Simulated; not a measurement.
# Mn4O8H4, revPBE: a self-consistent calculation at fixed positions

Program: an electronic-structure code (development build), plane waves with its own PAW datasets. The cell is strained, with displaced atoms. It was generated, and needn't be a real material.

## Input

Lengths are in Å, energies in eV and positions fractional. Keys for the starting density, mixing and convergence are left out.

```yaml
crystal:
  lattice:
    - [10.436989, -0.187007, 0.036847]
    - [-0.050333, 2.880455, 0.02663]
    - [0.015731, 0.042241, 4.454297]
  atoms:
    - { symbol: Mn, position: [0.139172, 0.255471, 0.952016] }
    - { symbol: Mn, position: [0.35949, 0.774677, 0.450503] }
    - { symbol: Mn, position: [0.636805, 0.250362, 0.550712] }
    - { symbol: Mn, position: [0.861829, 0.751872, 0.051838] }
    - { symbol: O, position: [0.818511, 0.245543, 0.2965] }
    - { symbol: O, position: [0.687634, 0.755764, 0.79487] }
    - { symbol: O, position: [0.30826, 0.255157, 0.199897] }
    - { symbol: O, position: [0.185965, 0.750314, 0.703915] }
    - { symbol: O, position: [0.930282, 0.252987, 0.811758] }
    - { symbol: O, position: [0.572817, 0.758942, 0.306783] }
    - { symbol: O, position: [0.427379, 0.266434, 0.691523] }
    - { symbol: O, position: [0.069836, 0.754798, 0.195304] }
    - { symbol: H, position: [0.893624, 0.270468, 0.604581] }
    - { symbol: H, position: [0.60316, 0.744554, 0.111917] }
    - { symbol: H, position: [0.394972, 0.245255, 0.898866] }
    - { symbol: H, position: [0.104082, 0.740135, 0.396142] }
kpoints:
  mp_grid: { grid: [2, 6, 4], shift: [0.0, 0.0, 0.5] }
magnetization:
  spin_polarized: false
scf:
  occupations: { method: cold, width: 0.0172 }
  lower_state_search: "off"
hamiltonian:
  pseudopotentials: { kind: paw }
  xc: revpbe
basis:
  ecutwfc: 420
```

## Result

- Free energy: -20218.4887 eV per cell, -1263.6555 eV per atom (its zero depends on the PAW datasets)
- Energy extrapolated to zero smearing: -20218.4885 eV per cell
- Valence electrons: 112
- k-points at the start of the run: 24
- Spin: not polarised

Electrons near each atom are the smooth valence density's integral over a sphere (radii in Å: Mn 1.40, O 0.95, H 0.66). The spheres may overlap, only waves up to 11 Å⁻¹ are summed, and the values aren't ionic charges.

| Atom | Electrons |
|---|---|
| Mn 1 | 15.42 |
| Mn 2 | 15.31 |
| Mn 3 | 15.35 |
| Mn 4 | 15.47 |
| O 5 | 5.71 |
| O 6 | 5.69 |
| O 7 | 5.69 |
| O 8 | 5.70 |
| O 9 | 5.90 |
| O 10 | 5.97 |
| O 11 | 5.91 |
| O 12 | 5.92 |
| H 13 | 0.99 |
| H 14 | 1.19 |
| H 15 | 1.04 |
| H 16 | 1.08 |

Long-wave Fourier components of the smooth valence density, as its integral over the cell times exp(-iG·r), in electrons:

| h k l | d, Å | Re | Im |
|---|---|---|---|
| 1 0 0 | 10.432 | 0.49 | -0.39 |
| 2 0 0 | 5.216 | -9.78 | -0.08 |
| 0 0 1 | 4.454 | 0.10 | -0.28 |
| 1 0 1 | 4.107 | 32.0 | -0.61 |
| 1 0 -1 | 4.085 | 31.9 | 0.61 |
| 3 0 0 | 3.477 | 0.10 | 1.60 |
| 2 0 1 | 3.400 | 11.0 | 0.13 |
| 2 0 -1 | 3.374 | -11.1 | 0.13 |
| 0 1 0 | 2.879 | 1.20 | -0.08 |
| 1 -1 0 | 2.801 | -0.57 | -0.38 |
| 3 0 1 | 2.751 | -24.8 | 0.18 |
| 1 1 0 | 2.750 | -1.22 | -0.22 |
| 3 0 -1 | 2.731 | -26.5 | -0.55 |
| 4 0 0 | 2.608 | -40.9 | -0.59 |

This state isn't known to be the ground state.
